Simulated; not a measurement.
# Sb4Nb2, r2SCAN: a self-consistent calculation at fixed positions

Program: an electronic-structure code (development build), plane waves with its own PAW datasets. The cell is strained, with displaced atoms. It was generated, and needn't be a real material.

## Input

Lengths are in Å, energies in eV and positions fractional. Keys for the starting density, mixing and convergence are left out.

```yaml
crystal:
  lattice:
    - [0.084851, 3.593209, 0.014781]
    - [5.091934, -1.677182, 0.052019]
    - [-0.993719, 1.745139, -7.175099]
  atoms:
    - { symbol: Sb, position: [0.461266, 0.741678, 0.871939] }
    - { symbol: Sb, position: [0.620185, 0.302743, 0.112162] }
    - { symbol: Sb, position: [0.843506, 0.23323, 0.547629] }
    - { symbol: Sb, position: [0.143582, 0.765398, 0.473431] }
    - { symbol: Nb, position: [0.147986, 0.117366, 0.81332] }
    - { symbol: Nb, position: [0.864855, 0.882688, 0.182594] }
kpoints:
  mp_grid: { grid: [5, 4, 3], shift: [0.0, 0.0, 0.5] }
magnetization:
  spin_polarized: false
scf:
  occupations: { method: gaussian, width: 0.0202 }
  lower_state_search: "off"
hamiltonian:
  pseudopotentials: { kind: paw }
  xc: r2scan
basis:
  ecutwfc: 500
```

## Result

- Free energy: -35124.9724 eV per cell, -5854.1621 eV per atom (its zero depends on the PAW datasets)
- Energy extrapolated to zero smearing: -35124.9724 eV per cell
- Valence electrons: 86
- k-points at the start of the run: 31
- Spin: not polarised

Electrons near each atom are the smooth valence density's integral over a sphere (radii in Å: Sb 1.40, Nb 1.40). The spheres may overlap, only waves up to 11 Å⁻¹ are summed, and the values aren't ionic charges.

| Atom | Electrons |
|---|---|
| Sb 1 | 13.34 |
| Sb 2 | 13.28 |
| Sb 3 | 13.29 |
| Sb 4 | 13.25 |
| Nb 5 | 11.52 |
| Nb 6 | 11.30 |

Long-wave Fourier components of the smooth valence density, as its integral over the cell times exp(-iG·r), in electrons:

| h k l | d, Å | Re | Im |
|---|---|---|---|
| 0 0 1 | 7.170 | 2.64 | 2.83 |
| 0 1 0 | 5.069 | 12.9 | 0.62 |
| 0 1 -1 | 4.477 | -1.54 | -2.78 |
| 0 1 1 | 3.868 | 1.26 | 1.61 |
| 0 0 2 | 3.585 | 8.12 | -2.52 |
| 1 0 0 | 3.385 | 4.53 | 4.40 |
| 1 0 1 | 3.295 | -5.89 | 1.23 |
| 1 -1 1 | 3.282 | 2.20 | 0.61 |
| 1 -1 0 | 3.219 | -5.20 | -0.43 |
| 0 1 -2 | 3.166 | 13.1 | -2.55 |
| 1 0 -1 | 2.870 | -28.3 | 4.59 |
| 1 -1 2 | 2.794 | -29.3 | 1.00 |
| 0 1 2 | 2.735 | -22.2 | 1.40 |
| 1 0 2 | 2.714 | 22.8 | -2.36 |

This state isn't known to be the ground state.
